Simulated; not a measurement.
# Ru2As2, a composed functional: a self-consistent calculation at fixed positions

Program: an electronic-structure code (development build), plane waves with its own PAW datasets. The cell is a known structure type with other elements put in, at an estimated volume. It was generated, and needn't be a real material.

## Input

Lengths are in Å, energies in eV and positions fractional. Keys for the starting density, mixing and convergence are left out.

```yaml
crystal:
  lattice:
    - [1.8408377, 3.18842161, 0.0]
    - [-1.8408377, 3.18842161, 0.0]
    - [0.0, 0.0, 5.11979857]
  atoms:
    - { symbol: Ru, position: [0.0, 0.0, 0.0] }
    - { symbol: Ru, position: [0.0, 0.0, 0.5] }
    - { symbol: As, position: [0.33333, 0.33334, 0.25] }
    - { symbol: As, position: [0.66666, 0.66667, 0.75] }
kpoints:
  mp_grid: { grid: [6, 6, 4], shift: [0.0, 0.0, 0.5] }
magnetization:
  spin_polarized: false
scf:
  occupations: { method: fermi_dirac }
  lower_state_search: "off"
hamiltonian:
  pseudopotentials: { kind: paw }
  xc: { exchange: r2scan, correlation: pbesol }
basis:
  ecutwfc: 500
```

## Result

- Free energy: -21537.4363 eV per cell, -5384.3591 eV per atom (its zero depends on the PAW datasets)
- Energy extrapolated to zero smearing: -21537.4015 eV per cell
- Valence electrons: 62
- k-points at the start of the run: 14
- Spin: not polarised

Electrons near each atom are the smooth valence density's integral over a sphere (radii in Å: Ru 1.40, As 1.40). The spheres may overlap, only waves up to 11 Å⁻¹ are summed, and the values aren't ionic charges.

| Atom | Electrons |
|---|---|
| Ru 1 | 15.65 |
| Ru 2 | 15.65 |
| As 3 | 14.58 |
| As 4 | 14.58 |

Long-wave Fourier components of the smooth valence density, as the integral over the cell of the density times exp(-iG·r), in electrons:

| h k l | d, Å | Re | Im |
|---|---|---|---|
| 0 1 0 | 3.188 | 10.0 | 0.00 |
| 1 0 0 | 3.188 | 10.0 | 0.00 |
| 1 1 0 | 3.188 | 10.0 | 0.00 |
| 1 1 1 | 2.707 | 16.2 | 0.00 |
| 1 1 -1 | 2.707 | -16.2 | 0.00 |
| 0 1 1 | 2.707 | -16.2 | 0.00 |
| 0 1 -1 | 2.707 | 16.2 | 0.00 |
| 1 0 1 | 2.707 | -16.2 | 0.00 |
| 1 0 -1 | 2.707 | 16.2 | 0.00 |
| 0 0 2 | 2.560 | -1.44 | 0.00 |
| 1 1 2 | 1.996 | 18.7 | 0.00 |
| 1 1 -2 | 1.996 | 18.7 | 0.00 |
| 0 1 2 | 1.996 | 18.7 | 0.00 |
| 0 1 -2 | 1.996 | 18.7 | 0.00 |

This state isn't known to be the ground state.
